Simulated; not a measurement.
# RhLiO2, PBE: a self-consistent calculation at fixed positions

Program: an electronic-structure code (development build), plane waves with its own PAW datasets. The cell matches entry 1008161 of the Crystallography Open Database, at 0.999 times its volume per atom.

## Input

Lengths are in Å, energies in eV and positions fractional. Keys for the starting density, mixing and convergence are left out.

```yaml
crystal:
  lattice:
    - [3.018548, 0.0, 0.0]
    - [-1.509274, 2.614143, 0.0]
    - [-1.509274, 0.871381, 4.764378]
  atoms:
    - { symbol: Rh, position: [0.0, 0.0, 0.0] }
    - { symbol: Li, position: [0.5, 0.5, 0.5] }
    - { symbol: O, position: [0.25, 0.75, 0.75] }
    - { symbol: O, position: [0.75, 0.25, 0.25] }
kpoints:
  mp_grid: { grid: [7, 7, 4], shift: [0.0, 0.0, 0.0] }
magnetization:
  spin_polarized: false
scf:
  occupations: { method: fermi_dirac }
  lower_state_search: "off"
hamiltonian:
  pseudopotentials: { kind: paw }
  xc: pbe
basis:
  ecutwfc: 420
```

## Result

- Free energy: -7742.2483 eV per cell, -1935.5621 eV per atom (its zero depends on the PAW datasets)
- Energy extrapolated to zero smearing: -7742.2478 eV per cell
- Valence electrons: 32
- k-points at the start of the run: 60
- Spin: not polarised

Electrons near each atom are the smooth valence density's integral over a sphere (radii in Å: Rh 1.40, Li 1.40, O 0.95). The spheres may overlap, only waves up to 11 Å⁻¹ are summed, and the values aren't ionic charges.

| Atom | Electrons |
|---|---|
| Rh 1 | 16.45 |
| Li 2 | 3.33 |
| O 3 | 5.64 |
| O 4 | 5.64 |

Long-wave Fourier components of the smooth valence density, as its integral over the cell times exp(-iG·r), in electrons:

| h k l | d, Å | Re | Im |
|---|---|---|---|
| 0 0 1 | 4.764 | 11.5 | 0.00 |
| 0 1 0 | 2.571 | 7.53 | 0.00 |
| 1 0 0 | 2.571 | 7.53 | 0.00 |
| 1 -1 -1 | 2.571 | 7.53 | 0.00 |
| 1 0 -1 | 2.455 | 2.86 | 0.00 |
| 1 -1 0 | 2.455 | 2.86 | 0.00 |
| 0 1 1 | 2.455 | 2.86 | 0.00 |
| 0 0 2 | 2.382 | 2.82 | 0.00 |
| 1 0 1 | 2.110 | 15.2 | 0.00 |
| 1 -1 -2 | 2.110 | 15.2 | 0.00 |
| 0 1 -1 | 2.110 | 15.2 | 0.00 |
| 1 0 -2 | 1.929 | 4.95 | 0.00 |
| 1 -1 1 | 1.929 | 4.95 | 0.00 |
| 0 1 2 | 1.929 | 4.95 | 0.00 |

This state isn't known to be the ground state.
